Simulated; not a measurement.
# Cs2CoCl4, PBE with spin-orbit coupling: a self-consistent calculation at fixed positions

Program: an electronic-structure code (development build), plane waves with its own PAW datasets. The cell is a known structure type with other elements put in, then strained and with its atoms displaced. It was generated, and needn't be a real material.

## Input

Lengths are in Å, energies in eV and positions fractional. Keys for the starting density, mixing and convergence are left out.

```yaml
crystal:
  lattice:
    - [7.504462, -0.079351, -0.142978]
    - [-0.079351, 7.226024, 0.073025]
    - [-0.090216, 0.046077, 4.618056]
  atoms:
    - { symbol: Cs, position: [0.00673, 0.486705, 0.504435] }
    - { symbol: Cs, position: [0.489193, 0.014861, 0.492164] }
    - { symbol: Co, position: [0.01129, 0.996804, 0.016753], spin: 3, spin_axis: [-0.01953, 0.00998, 0.99976] }
    - { symbol: Cl, position: [0.234654, 0.223975, 0.010614] }
    - { symbol: Cl, position: [0.769873, 0.211464, 0.998459] }
    - { symbol: Cl, position: [0.791161, 0.773542, 0.00205] }
    - { symbol: Cl, position: [0.237328, 0.771989, 0.011594] }
kpoints:
  mp_grid: { grid: [3, 3, 4], shift: [0.0, 0.0, 0.0] }
magnetization:
  noncollinear: true
  spin_orbit: true
scf:
  occupations: { method: fermi_dirac }
hamiltonian:
  pseudopotentials: { kind: paw_fr }
  xc: pbe
total_charge: -1
basis:
  ecutwfc: 420
```

## Result

- Free energy: -20799.7330 eV per cell, -2971.3904 eV per atom (its zero depends on the PAW datasets)
- Energy extrapolated to zero smearing: -20799.7072 eV per cell
- Valence electrons: 64
- k-points at the start of the run: 36
- Spin: spinor wavefunctions
- Total spin moment of the cell: about (0.0, 0.0, 2.0) μB

Electrons near each atom are the smooth valence density's integral over a sphere (radii in Å: Cs 1.40, Co 1.39, Cl 1.28). The spheres may overlap, only waves up to 11 Å⁻¹ are summed, and the values aren't ionic charges. The spin moments are the program's own, under a smooth weight round each atom that overlaps its neighbours', so an atom can show some of a neighbour's spin and they needn't add up to the total.

| Atom | Electrons | Spin moment (x, y, z), μB |
|---|---|---|
| Cs 1 | 6.73 | 0.00, 0.00, 0.00 |
| Cs 2 | 6.72 | 0.00, 0.00, 0.00 |
| Co 3 | 16.44 | -0.03, 0.02, 1.76 |
| Cl 4 | 6.29 | 0.00, 0.00, 0.05 |
| Cl 5 | 6.27 | 0.00, 0.00, 0.03 |
| Cl 6 | 6.28 | 0.00, 0.00, 0.06 |
| Cl 7 | 6.27 | 0.00, 0.00, 0.04 |

Long-wave Fourier components of the smooth valence density, as its integral over the cell times exp(-iG·r), in electrons:

| h k l | d, Å | Re | Im |
|---|---|---|---|
| 1 0 0 | 7.499 | 19.6 | -2.13 |
| 0 1 0 | 7.224 | 20.4 | -0.78 |
| 1 -1 0 | 5.258 | 3.57 | -1.79 |
| 1 1 0 | 5.149 | 3.87 | 0.25 |
| 0 0 1 | 4.615 | 25.4 | -2.43 |
| 1 0 -1 | 3.999 | 17.4 | 0.58 |
| 0 1 1 | 3.924 | 17.3 | -0.72 |
| 1 0 1 | 3.865 | 15.6 | -1.80 |
| 0 1 -1 | 3.855 | 16.8 | 3.07 |
| 2 0 0 | 3.749 | 4.73 | 0.07 |
| 0 2 0 | 3.612 | 5.05 | -0.53 |
| 1 -1 -1 | 3.541 | 21.9 | 0.17 |
| 1 1 -1 | 3.458 | 21.6 | 1.48 |
| 1 1 1 | 3.416 | 21.1 | -1.07 |

This state isn't known to be the ground state.
